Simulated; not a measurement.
# TeK2Br6, HSE06: a self-consistent calculation at fixed positions

Program: an electronic-structure code (development build), plane waves with its own PAW datasets. The cell is a known structure type with other elements put in, at an estimated volume. It was generated, and needn't be a real material.

## Input

Lengths are in Å, energies in eV and positions fractional. Keys for the starting density, mixing and convergence are left out.

```yaml
crystal:
  lattice:
    - [0.0, 7.4918, 0.0]
    - [7.4918, 0.0, 0.0]
    - [3.7459, 3.7459, -5.297549]
  atoms:
    - { symbol: Te, position: [0.0, 0.0, 0.0] }
    - { symbol: K, position: [0.25, 0.75, 0.5] }
    - { symbol: K, position: [0.75, 0.25, 0.5] }
    - { symbol: Br, position: [0.25, 0.25, 0.5] }
    - { symbol: Br, position: [0.75, 0.75, 0.5] }
    - { symbol: Br, position: [0.251, 0.251, 0.0] }
    - { symbol: Br, position: [0.251, 0.749, 0.0] }
    - { symbol: Br, position: [0.749, 0.749, 0.0] }
    - { symbol: Br, position: [0.749, 0.251, 0.0] }
kpoints:
  mp_grid: { grid: [2, 2, 2], shift: [0, 0, 0] }
magnetization:
  spin_polarized: false
scf:
  occupations: { method: fermi_dirac }
hamiltonian:
  pseudopotentials: { kind: paw }
  xc: hse06
basis:
  ecutwfc: 420
```

## Result

The hybrid ran on the mesh above. Its free energy and density were then corrected to a 3×3×4 mesh, by adding the change that a PBE run showed between the two meshes.

- Free energy: -26780.9857 eV per cell, -2975.6651 eV per atom (its zero depends on the PAW datasets)
- Valence electrons: 76
- k-points at the start of the run: 4
- Spin: not polarised

Electrons near each atom are the smooth valence density's integral over a sphere (radii in Å: Te 1.40, K 1.40, Br 1.40). The spheres may overlap, only waves up to 11 Å⁻¹ are summed, and the values aren't ionic charges.

| Atom | Electrons |
|---|---|
| Te 1 | 13.87 |
| K 2 | 7.77 |
| K 3 | 7.77 |
| Br 4 | 6.10 |
| Br 5 | 6.10 |
| Br 6 | 6.09 |
| Br 7 | 6.09 |
| Br 8 | 6.09 |
| Br 9 | 6.09 |

Long-wave Fourier components of the smooth valence density, as its integral over the cell times exp(-iG·r), in electrons:

| h k l | d, Å | Re | Im |
|---|---|---|---|
| 0 1 0 | 6.117 | 13.4 | 0.00 |
| 0 1 1 | 6.117 | 13.4 | 0.00 |
| 1 0 0 | 6.117 | 13.4 | 0.00 |
| 1 0 1 | 6.117 | 13.4 | 0.00 |
| 0 0 1 | 5.298 | 9.33 | 0.00 |
| 1 1 1 | 5.298 | 9.33 | 0.00 |
| 1 -1 0 | 5.298 | 9.33 | 0.00 |
| 1 1 0 | 3.746 | 14.6 | 0.00 |
| 1 1 2 | 3.746 | 14.6 | 0.00 |
| 1 -1 1 | 3.746 | 14.6 | 0.00 |
| 1 -1 -1 | 3.746 | 14.6 | 0.00 |
| 0 2 1 | 3.746 | 14.6 | 0.00 |
| 2 0 1 | 3.746 | 14.6 | 0.00 |
| 0 1 2 | 3.195 | 9.61 | 0.00 |

This state isn't known to be the ground state.
